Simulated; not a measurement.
# Si2Sc6, PBE: a self-consistent calculation at fixed positions

Program: an electronic-structure code (development build), plane waves with its own PAW datasets. The cell is a crystal's, with a point defect. It was generated, and needn't be a real material.

## Input

Lengths are in Å, energies in eV and positions fractional. Keys for the starting density, mixing and convergence are left out.

```yaml
crystal:
  lattice:
    - [3.861246, 6.019809, 0.022272]
    - [-3.771108, 5.967767, 0.121729]
    - [-0.048806, 0.040799, 3.666844]
  atoms:
    - { symbol: Si, position: [0.332252, 0.335436, 0.490147] }
    - { symbol: Sc, position: [0.597246, 0.402776, 0.005832] }
    - { symbol: Sc, position: [0.403753, 0.001972, 0.998563] }
    - { symbol: Sc, position: [0.004431, 0.601629, 0.983716] }
    - { symbol: Sc, position: [0.237674, 0.764234, 0.50241] }
    - { symbol: Sc, position: [0.760383, 0.002564, 0.499396] }
    - { symbol: Sc, position: [0.002801, 0.236021, 0.501242] }
    - { symbol: Si, position: [0.992755, 0.005381, 0.006845] }
kpoints:
  mp_grid: { grid: [3, 3, 5], shift: [0.0, 0.0, 0.0] }
magnetization:
  spin_polarized: false
scf:
  occupations: { method: fermi_dirac }
  lower_state_search: "off"
hamiltonian:
  pseudopotentials: { kind: paw }
  xc: pbe
basis:
  ecutwfc: 420
```

## Result

- Free energy: -14087.9928 eV per cell, -1760.9991 eV per atom (its zero depends on the PAW datasets)
- Energy extrapolated to zero smearing: -14087.7874 eV per cell
- Valence electrons: 74
- k-points at the start of the run: 23
- Spin: not polarised

Electrons near each atom are the smooth valence density's integral over a sphere (radii in Å: Si 1.40, Sc 1.40). The spheres may overlap, only waves up to 11 Å⁻¹ are summed, and the values aren't ionic charges.

| Atom | Electrons |
|---|---|
| Si 1 | 3.38 |
| Sc 2 | 9.48 |
| Sc 3 | 9.52 |
| Sc 4 | 9.51 |
| Sc 5 | 9.76 |
| Sc 6 | 9.83 |
| Sc 7 | 9.87 |
| Si 8 | 3.90 |

Long-wave Fourier components of the smooth valence density, as its integral over the cell times exp(-iG·r), in electrons:

| h k l | d, Å | Re | Im |
|---|---|---|---|
| 1 0 0 | 6.480 | 6.45 | -3.00 |
| 0 1 0 | 6.393 | 6.89 | -2.89 |
| 1 1 0 | 5.992 | 6.63 | 3.13 |
| 1 -1 0 | 3.815 | -12.1 | -1.77 |
| 0 0 1 | 3.665 | -0.23 | 0.47 |
| 2 1 0 | 3.561 | -11.6 | 2.21 |
| 1 2 0 | 3.518 | -12.2 | -1.87 |
| 2 0 0 | 3.240 | 5.41 | 0.41 |
| 0 1 1 | 3.228 | -10.7 | 0.93 |
| 1 0 -1 | 3.204 | -10.3 | 0.23 |
| 0 2 0 | 3.197 | 5.01 | 0.42 |
| 1 0 1 | 3.177 | -9.71 | 1.91 |
| 1 1 1 | 3.160 | -9.94 | -1.30 |
| 0 1 -1 | 3.133 | -9.22 | 1.44 |

This state isn't known to be the ground state.
